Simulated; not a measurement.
# Dy4Ge4Al2, r2SCAN: a self-consistent calculation at fixed positions

Program: an electronic-structure code (development build), plane waves with its own PAW datasets. The cell is strained, with displaced atoms. It was generated, and needn't be a real material.

## Input

Lengths are in Å, energies in eV and positions fractional. Keys for the starting density, mixing and convergence are left out.

```yaml
crystal:
  lattice:
    - [7.17729, 0.02865, -0.004841]
    - [0.02865, 7.16249, 0.121199]
    - [-0.002959, 0.074094, 4.282852]
  atoms:
    - { symbol: Dy, position: [0.206403, 0.65085, 0.498506] }
    - { symbol: Dy, position: [0.304624, 0.160089, 0.46743] }
    - { symbol: Dy, position: [0.835868, 0.345632, 0.495396] }
    - { symbol: Dy, position: [0.656728, 0.826224, 0.55156] }
    - { symbol: Ge, position: [0.608151, 0.071161, 0.956435] }
    - { symbol: Ge, position: [0.857878, 0.631622, 0.016407] }
    - { symbol: Ge, position: [0.391826, 0.899035, 0.085052] }
    - { symbol: Ge, position: [0.139346, 0.358791, 0.991483] }
    - { symbol: Al, position: [0.003639, 0.977245, 0.985466] }
    - { symbol: Al, position: [0.543599, 0.488953, 0.031991] }
kpoints:
  mp_grid: { grid: [3, 3, 4], shift: [0.0, 0.5, 0.5] }
magnetization:
  spin_polarized: false
scf:
  occupations: { method: gaussian, width: 0.0515 }
  lower_state_search: standard
hamiltonian:
  pseudopotentials: { kind: paw }
  xc: r2scan
basis:
  ecutwfc: 500
```

## Result

- Free energy: -60749.9113 eV per cell, -6074.9911 eV per atom (its zero depends on the PAW datasets)
- Energy extrapolated to zero smearing: -60749.8632 eV per cell
- Valence electrons: 142
- k-points at the start of the run: 18
- Spin: not polarised

Electrons near each atom are the smooth valence density's integral over a sphere (radii in Å: Dy 1.40, Ge 1.40, Al 1.40). The spheres may overlap, only waves up to 11 Å⁻¹ are summed, and the values aren't ionic charges.

| Atom | Electrons |
|---|---|
| Dy 1 | 17.81 |
| Dy 2 | 17.99 |
| Dy 3 | 17.85 |
| Dy 4 | 18.03 |
| Ge 5 | 13.52 |
| Ge 6 | 13.17 |
| Ge 7 | 13.61 |
| Ge 8 | 13.10 |
| Al 9 | 1.82 |
| Al 10 | 1.96 |

Long-wave Fourier components of the smooth valence density, as the integral over the cell of the density times exp(-iG·r), in electrons:

| h k l | d, Å | Re | Im |
|---|---|---|---|
| 1 0 0 | 7.177 | -5.59 | -3.14 |
| 0 1 0 | 7.159 | 2.40 | 2.28 |
| 1 1 0 | 5.089 | -44.5 | -9.43 |
| 1 -1 0 | 5.048 | -30.2 | 7.36 |
| 0 0 1 | 4.281 | -14.4 | -2.30 |
| 0 1 1 | 3.731 | 4.47 | 0.35 |
| 1 0 -1 | 3.679 | 9.71 | 4.26 |
| 1 0 1 | 3.674 | -11.0 | 4.60 |
| 0 1 -1 | 3.620 | 6.41 | 0.82 |
| 2 0 0 | 3.589 | -33.2 | 0.37 |
| 0 2 0 | 3.580 | -15.1 | 0.70 |
| 1 1 1 | 3.314 | -22.2 | 4.22 |
| 1 -1 -1 | 3.307 | 6.60 | -6.38 |
| 1 1 -1 | 3.239 | -5.91 | 6.71 |

This state isn't known to be the ground state. Spin polarisation was switched off, and a magnetic state may lie much lower.
